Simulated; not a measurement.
# Ho2GeTeO6, r2SCAN: a self-consistent calculation at fixed positions

Program: an electronic-structure code (development build), plane waves with its own PAW datasets. The cell is a known structure type with other elements put in, at an estimated volume. It was generated, and needn't be a real material.

## Input

Lengths are in Å, energies in eV and positions fractional. Keys for the starting density, mixing and convergence are left out.

```yaml
crystal:
  lattice:
    - [2.65525108, 4.59902707, 0.0]
    - [-2.65525108, 4.59902707, 0.0]
    - [0.0, -3.06601805, 5.07913068]
  atoms:
    - { symbol: Ho, position: [0.30167, 0.30167, 0.90501] }
    - { symbol: Ho, position: [0.03233, 0.03233, 0.09699] }
    - { symbol: Ge, position: [0.50701, 0.50701, 0.52103] }
    - { symbol: Te, position: [0.82695, 0.82695, 0.48085] }
    - { symbol: O, position: [0.873, 0.617, 0.725] }
    - { symbol: O, position: [0.235, 0.873, 0.725] }
    - { symbol: O, position: [0.617, 0.235, 0.725] }
    - { symbol: O, position: [0.103, 0.455, 0.275] }
    - { symbol: O, position: [0.717, 0.103, 0.275] }
    - { symbol: O, position: [0.455, 0.717, 0.275] }
kpoints:
  mp_grid: { grid: [4, 4, 4], shift: [0.0, 0.0, 0.5] }
magnetization:
  spin_polarized: false
scf:
  occupations: { method: fermi_dirac, width: 0.0161 }
  lower_state_search: standard
hamiltonian:
  pseudopotentials: { kind: paw }
  xc: r2scan
basis:
  ecutwfc: 500
```

## Result

- Free energy: -37367.4611 eV per cell, -3736.7461 eV per atom (its zero depends on the PAW datasets)
- Energy extrapolated to zero smearing: -37367.4453 eV per cell
- Valence electrons: 108
- k-points at the start of the run: 12
- Spin: not polarised

Electrons near each atom are the smooth valence density's integral over a sphere (radii in Å: Ho 1.40, Ge 1.40, Te 1.40, O 0.95). The spheres may overlap, only waves up to 11 Å⁻¹ are summed, and the values aren't ionic charges.

| Atom | Electrons |
|---|---|
| Ho 1 | 19.27 |
| Ho 2 | 19.31 |
| Ge 3 | 13.56 |
| Te 4 | 14.71 |
| O 5 | 5.81 |
| O 6 | 5.81 |
| O 7 | 5.81 |
| O 8 | 5.82 |
| O 9 | 5.82 |
| O 10 | 5.82 |

Long-wave Fourier components of the smooth valence density, as its integral over the cell times exp(-iG·r), in electrons:

| h k l | d, Å | Re | Im |
|---|---|---|---|
| 0 0 1 | 5.079 | -0.50 | -0.15 |
| 0 1 0 | 4.403 | 3.52 | -5.52 |
| 1 0 0 | 4.403 | 3.52 | -5.52 |
| 1 1 -1 | 4.403 | 3.52 | 5.52 |
| 1 0 -1 | 3.937 | 8.16 | -14.1 |
| 0 1 -1 | 3.937 | 8.16 | -14.1 |
| 1 1 0 | 3.937 | 8.16 | 14.1 |
| 0 1 1 | 2.934 | 17.8 | -31.3 |
| 1 0 1 | 2.934 | 17.8 | -31.3 |
| 1 1 -2 | 2.934 | 17.8 | 31.3 |
| 1 -1 0 | 2.655 | 30.3 | 0.08 |
| 2 1 -1 | 2.655 | 30.3 | -0.08 |
| 1 2 -1 | 2.655 | 30.3 | 0.08 |
| 0 1 -2 | 2.540 | -8.02 | 12.4 |

This state isn't known to be the ground state.
